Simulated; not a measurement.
# LaN, PBE: a self-consistent calculation at fixed positions

Program: an electronic-structure code (development build), plane waves with its own PAW datasets. The cell is a known structure type with other elements put in, at an estimated volume. It was generated, and needn't be a real material.

## Input

Lengths are in Å, energies in eV and positions fractional. Keys for the starting density, mixing and convergence are left out.

```yaml
crystal:
  lattice:
    - [0.0, 2.793848, 2.793848]
    - [2.793848, 0.0, 2.793848]
    - [2.793848, 2.793848, 0.0]
  atoms:
    - { symbol: La, position: [0.0, 0.0, 0.0] }
    - { symbol: "N", position: [0.5, 0.5, 0.5] }
kpoints:
  mp_grid: { grid: [6, 6, 6], shift: [0.0, 0.0, 0.0] }
magnetization:
  spin_polarized: false
scf:
  occupations: { method: fermi_dirac }
  lower_state_search: "off"
hamiltonian:
  pseudopotentials: { kind: paw }
  xc: pbe
basis:
  ecutwfc: 420
```

## Result

- Free energy: -6636.3500 eV per cell, -3318.1750 eV per atom (its zero depends on the PAW datasets)
- Energy extrapolated to zero smearing: -6636.3476 eV per cell
- Valence electrons: 16
- k-points at the start of the run: 16
- Spin: not polarised

Electrons near each atom are the smooth valence density's integral over a sphere (radii in Å: La 1.40, N 1.02). The spheres may overlap, only waves up to 11 Å⁻¹ are summed, and the values aren't ionic charges.

| Atom | Electrons |
|---|---|
| La 1 | 8.12 |
| N 2 | 4.60 |

Long-wave Fourier components of the smooth valence density, as its integral over the cell times exp(-iG·r), in electrons:

| h k l | d, Å | Re | Im |
|---|---|---|---|
| 1 1 1 | 3.226 | 0.78 | 0.00 |
| 0 0 1 | 3.226 | 0.78 | 0.00 |
| 0 1 0 | 3.226 | 0.78 | 0.00 |
| 1 0 0 | 3.226 | 0.78 | 0.00 |
| 0 1 1 | 2.794 | 6.84 | 0.00 |
| 1 0 1 | 2.794 | 6.84 | 0.00 |
| 1 1 0 | 2.794 | 6.84 | 0.00 |
| 1 1 2 | 1.976 | 3.25 | 0.00 |
| 1 -1 0 | 1.976 | 3.25 | 0.00 |
| 0 1 -1 | 1.976 | 3.25 | 0.00 |
| 1 0 -1 | 1.976 | 3.25 | 0.00 |
| 1 2 1 | 1.976 | 3.25 | 0.00 |
| 2 1 1 | 1.976 | 3.25 | 0.00 |
| 1 -1 1 | 1.685 | -0.71 | 0.00 |

This state isn't known to be the ground state.
